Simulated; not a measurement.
# Nb2Te4, LDA with spin-orbit coupling: a self-consistent calculation at fixed positions

Program: an electronic-structure code (development build), plane waves with its own PAW datasets. The cell is a known structure type with other elements put in, then strained and with its atoms displaced. It was generated, and needn't be a real material.

## Input

Lengths are in Å, energies in eV and positions fractional. Keys for the starting density, mixing and convergence are left out.

```yaml
crystal:
  lattice:
    - [3.687805, -0.056759, 0.044983]
    - [-1.893057, 3.278263, -0.018713]
    - [0.163884, 0.015897, 13.457549]
  atoms:
    - { symbol: Nb, position: [0.021483, 0.005956, 0.245809], spin: 1, spin_axis: [0.01218, 0.00118, 0.99993] }
    - { symbol: Nb, position: [0.961853, 0.972137, 0.756286], spin: 1, spin_axis: [0.01218, 0.00118, 0.99993] }
    - { symbol: Te, position: [0.344112, 0.708857, 0.385269] }
    - { symbol: Te, position: [0.654975, 0.332061, 0.880155] }
    - { symbol: Te, position: [0.340565, 0.693662, 0.118136] }
    - { symbol: Te, position: [0.673914, 0.356146, 0.619535] }
kpoints:
  mp_grid: { grid: [6, 6, 2], shift: [0.5, 0.0, 0.0] }
magnetization:
  noncollinear: true
  spin_orbit: true
scf:
  occupations: { method: fermi_dirac }
hamiltonian:
  pseudopotentials: { kind: paw_fr }
  xc: lda
basis:
  ecutwfc: 420
```

## Result

- Free energy: -36208.8030 eV per cell, -6034.8005 eV per atom (its zero depends on the PAW datasets)
- Energy extrapolated to zero smearing: -36208.7134 eV per cell
- Valence electrons: 90
- k-points at the start of the run: 72
- Spin: spinor wavefunctions, with every site's spin moment under 0.01 μB

Electrons near each atom are the smooth valence density's integral over a sphere (radii in Å: Nb 1.40, Te 1.40). The spheres may overlap, only waves up to 11 Å⁻¹ are summed, and the values aren't ionic charges.

| Atom | Electrons |
|---|---|
| Nb 1 | 11.32 |
| Nb 2 | 11.38 |
| Te 3 | 14.15 |
| Te 4 | 14.27 |
| Te 5 | 14.24 |
| Te 6 | 14.18 |

Long-wave Fourier components of the smooth valence density, as its integral over the cell times exp(-iG·r), in electrons:

| h k l | d, Å | Re | Im |
|---|---|---|---|
| 0 0 1 | 13.454 | 0.58 | 0.46 |
| 0 0 2 | 6.727 | -17.4 | 0.23 |
| 0 0 3 | 4.485 | -2.55 | -0.88 |
| 0 0 4 | 3.364 | -25.6 | 0.39 |
| 0 1 0 | 3.249 | -2.58 | 3.52 |
| 1 -1 0 | 3.249 | -6.58 | -2.86 |
| 1 -1 1 | 3.172 | 22.0 | 2.93 |
| 1 0 0 | 3.165 | -6.75 | 1.16 |
| 0 1 1 | 3.160 | 22.9 | -4.50 |
| 0 1 -1 | 3.156 | -21.3 | 2.71 |
| 1 -1 -1 | 3.144 | -20.3 | -2.23 |
| 1 0 1 | 3.096 | -24.8 | -0.18 |
| 1 0 -1 | 3.065 | 24.4 | -0.56 |
| 1 -1 2 | 2.949 | -14.7 | 0.07 |

This state isn't known to be the ground state.
